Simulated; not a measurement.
# Sc4Rh4, r2SCAN: a self-consistent calculation at fixed positions

Program: an electronic-structure code (development build), plane waves with its own PAW datasets. The cell is disordered. It was generated, and needn't be a real material.

## Input

Lengths are in Å, energies in eV and positions fractional. Keys for the starting density, mixing and convergence are left out.

```yaml
crystal:
  lattice:
    - [5.303925, -1.008701, -0.450328]
    - [1.201743, 5.001471, -0.391955]
    - [0.256747, -0.796817, 5.180689]
  atoms:
    - { symbol: Sc, position: [0.28219, 0.448198, 0.336436] }
    - { symbol: Sc, position: [0.504427, 0.377032, 0.808229] }
    - { symbol: Sc, position: [0.818189, 0.239578, 0.370895] }
    - { symbol: Sc, position: [0.236521, 0.853085, 0.025027] }
    - { symbol: Rh, position: [0.977088, 0.845029, 0.594185] }
    - { symbol: Rh, position: [0.517552, 0.869413, 0.571251] }
    - { symbol: Rh, position: [0.734827, 0.814027, 0.005787] }
    - { symbol: Rh, position: [0.979638, 0.381227, 0.932149] }
kpoints:
  mp_grid: { grid: [4, 4, 4], shift: [0.5, 0.0, 0.0] }
magnetization:
  spin_polarized: false
scf:
  occupations: { method: methfessel_paxton, width: 0.0465 }
  lower_state_search: "off"
hamiltonian:
  pseudopotentials: { kind: paw }
  xc: r2scan
basis:
  ecutwfc: 500
```

## Result

- Free energy: -34225.6871 eV per cell, -4278.2109 eV per atom (its zero depends on the PAW datasets)
- Energy extrapolated to zero smearing: -34225.6871 eV per cell
- Valence electrons: 112
- k-points at the start of the run: 32
- Spin: not polarised

Electrons near each atom are the smooth valence density's integral over a sphere (radii in Å: Sc 1.40, Rh 1.40). The spheres may overlap, only waves up to 11 Å⁻¹ are summed, and the values aren't ionic charges.

| Atom | Electrons |
|---|---|
| Sc 1 | 9.77 |
| Sc 2 | 9.78 |
| Sc 3 | 9.69 |
| Sc 4 | 9.69 |
| Rh 5 | 16.34 |
| Rh 6 | 16.34 |
| Rh 7 | 16.42 |
| Rh 8 | 16.37 |

Long-wave Fourier components of the smooth valence density, as the integral over the cell of the density times exp(-iG·r), in electrons:

| h k l | d, Å | Re | Im |
|---|---|---|---|
| 1 0 0 | 5.410 | 6.81 | 10.8 |
| 0 0 1 | 5.130 | 3.80 | 12.7 |
| 0 1 0 | 5.035 | 4.29 | 15.2 |
| 0 1 -1 | 4.045 | -3.94 | -6.71 |
| 1 1 0 | 3.789 | -6.24 | 3.08 |
| 1 0 1 | 3.733 | 3.29 | 1.77 |
| 1 0 -1 | 3.712 | 12.0 | 4.37 |
| 1 -1 0 | 3.591 | -1.40 | 13.4 |
| 1 1 -1 | 3.302 | -11.0 | -6.47 |
| 0 1 1 | 3.266 | -17.1 | 0.75 |
| 1 -1 1 | 3.181 | 9.56 | 2.65 |
| 1 1 1 | 2.845 | -8.99 | -12.4 |
| 1 -1 -1 | 2.749 | -7.85 | -4.10 |
| 2 0 0 | 2.705 | 9.90 | 6.45 |

This state isn't known to be the ground state.
